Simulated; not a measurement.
# Pt2Ni2As2S4, PBE: a self-consistent calculation at fixed positions

Program: an electronic-structure code (development build), plane waves with its own PAW datasets. The cell is a known structure type with other elements put in, at an estimated volume. It was generated, and needn't be a real material.

## Input

Lengths are in Å, energies in eV and positions fractional. Keys for the starting density, mixing and convergence are left out.

```yaml
crystal:
  lattice:
    - [3.736306, 0.0, 0.0]
    - [1.868153, -7.896378, 0.0]
    - [0.0, 0.0, -5.821315]
  atoms:
    - { symbol: Pt, position: [0.233, 0.64, 0.75] }
    - { symbol: Pt, position: [0.873, 0.36, 0.25] }
    - { symbol: Ni, position: [0.506, 0.092, 0.751], spin: 2.0 }
    - { symbol: Ni, position: [0.598, 0.908, 0.251], spin: -2.0 }
    - { symbol: As, position: [0.282, 0.54, 0.133] }
    - { symbol: As, position: [0.822, 0.46, 0.633] }
    - { symbol: S, position: [0.466, 0.168, 0.35] }
    - { symbol: S, position: [0.634, 0.832, 0.85] }
    - { symbol: S, position: [0.166, 0.768, 0.35] }
    - { symbol: S, position: [0.934, 0.232, 0.85] }
kpoints:
  mp_grid: { grid: [5, 3, 3], shift: [0.0, 0.0, 0.0] }
magnetization:
  spin_polarized: true
scf:
  occupations: { method: fermi_dirac, width: 0.0164 }
hamiltonian:
  pseudopotentials: { kind: paw }
  xc: pbe
basis:
  ecutwfc: 420
```

## Result

- Free energy: -50049.2706 eV per cell, -5004.9271 eV per atom (its zero depends on the PAW datasets)
- Energy extrapolated to zero smearing: -50049.2682 eV per cell
- Valence electrons: 126
- k-points at the start of the run: 23
- Spin: collinear
- Total spin moment of the cell: about -1.7 μB

Electrons near each atom are the smooth valence density's integral over a sphere (radii in Å: Pt 1.40, Ni 1.38, As 1.40, S 1.32). The spheres may overlap, only waves up to 11 Å⁻¹ are summed, and the values aren't ionic charges. The spin moments are the program's own, from other spheres that don't overlap.

| Atom | Electrons | Spin moment, μB |
|---|---|---|
| Pt 1 | 17.25 | 0.00 |
| Pt 2 | 17.25 | 0.00 |
| Ni 3 | 17.86 | -0.62 |
| Ni 4 | 17.86 | -0.62 |
| As 5 | 14.48 | -0.01 |
| As 6 | 14.48 | -0.01 |
| S 7 | 5.49 | -0.08 |
| S 8 | 5.49 | -0.08 |
| S 9 | 5.54 | -0.05 |
| S 10 | 5.54 | -0.05 |

Long-wave Fourier components of the smooth valence density, as its integral over the cell times exp(-iG·r), in electrons:

| h k l | d, Å | Re | Im |
|---|---|---|---|
| 0 1 0 | 7.896 | -13.0 | 0.00 |
| 0 1 1 | 4.686 | 0.54 | 3.45 |
| 0 1 -1 | 4.686 | -0.54 | 3.45 |
| 0 2 0 | 3.948 | 16.7 | 0.00 |
| 1 0 0 | 3.636 | -14.8 | 4.94 |
| 1 1 0 | 3.636 | -14.8 | 4.94 |
| 0 2 1 | 3.268 | 38.2 | -4.80 |
| 0 2 -1 | 3.268 | -38.2 | -4.80 |
| 1 0 1 | 3.084 | 4.17 | -12.1 |
| 1 0 -1 | 3.084 | -10.6 | -6.66 |
| 1 1 1 | 3.084 | -4.17 | 12.1 |
| 1 1 -1 | 3.084 | 10.6 | 6.66 |
| 1 2 0 | 3.047 | -46.7 | 15.9 |
| 1 -1 0 | 3.047 | -46.7 | 15.9 |

This state isn't known to be the ground state.
